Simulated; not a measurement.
# La, PBE: a self-consistent calculation at fixed positions

Program: an electronic-structure code (development build), plane waves with its own PAW datasets. The cell is a known structure type with other elements put in, at an estimated volume. It was generated, and needn't be a real material.

## Input

Lengths are in Å, energies in eV and positions fractional. Keys for the starting density, mixing and convergence are left out.

```yaml
crystal:
  lattice:
    - [0.0, 2.602423, 2.602423]
    - [2.602423, 0.0, 2.602423]
    - [2.602423, 2.602423, 0.0]
  atoms:
    - { symbol: La, position: [0.0, 0.0, 0.0] }
kpoints:
  mp_grid: { grid: [6, 6, 6], shift: [0.0, 0.0, 0.0] }
magnetization:
  spin_polarized: false
scf:
  occupations: { method: gaussian, width: 0.1897 }
  lower_state_search: "off"
hamiltonian:
  pseudopotentials: { kind: paw }
  xc: pbe
basis:
  ecutwfc: 420
```

## Result

- Free energy: -6250.1059 eV per cell, -6250.1059 eV per atom (its zero depends on the PAW datasets)
- Energy extrapolated to zero smearing: -6250.0903 eV per cell
- Valence electrons: 11
- k-points at the start of the run: 16
- Spin: not polarised

Electrons near each atom are the smooth valence density's integral over a sphere (radii in Å: La 1.40). The spheres may overlap, only waves up to 11 Å⁻¹ are summed, and the values aren't ionic charges.

| Atom | Electrons |
|---|---|
| La 1 | 8.30 |

Long-wave Fourier components of the smooth valence density, as its integral over the cell times exp(-iG·r), in electrons:

| h k l | d, Å | Re | Im |
|---|---|---|---|
| 0 0 1 | 3.005 | 3.96 | 0.00 |
| 0 1 0 | 3.005 | 3.96 | 0.00 |
| 1 0 0 | 3.005 | 3.96 | 0.00 |
| 1 1 1 | 3.005 | 3.96 | 0.00 |
| 0 1 1 | 2.602 | 3.00 | 0.00 |
| 1 0 1 | 2.602 | 3.00 | 0.00 |
| 1 1 0 | 2.602 | 3.00 | 0.00 |
| 1 2 1 | 1.840 | 0.99 | 0.00 |
| 2 1 1 | 1.840 | 0.99 | 0.00 |
| 0 1 -1 | 1.840 | 0.99 | 0.00 |
| 1 0 -1 | 1.840 | 0.99 | 0.00 |
| 1 1 2 | 1.840 | 0.99 | 0.00 |
| 1 -1 0 | 1.840 | 0.99 | 0.00 |
| 0 1 2 | 1.569 | 0.24 | 0.00 |

This state isn't known to be the ground state.
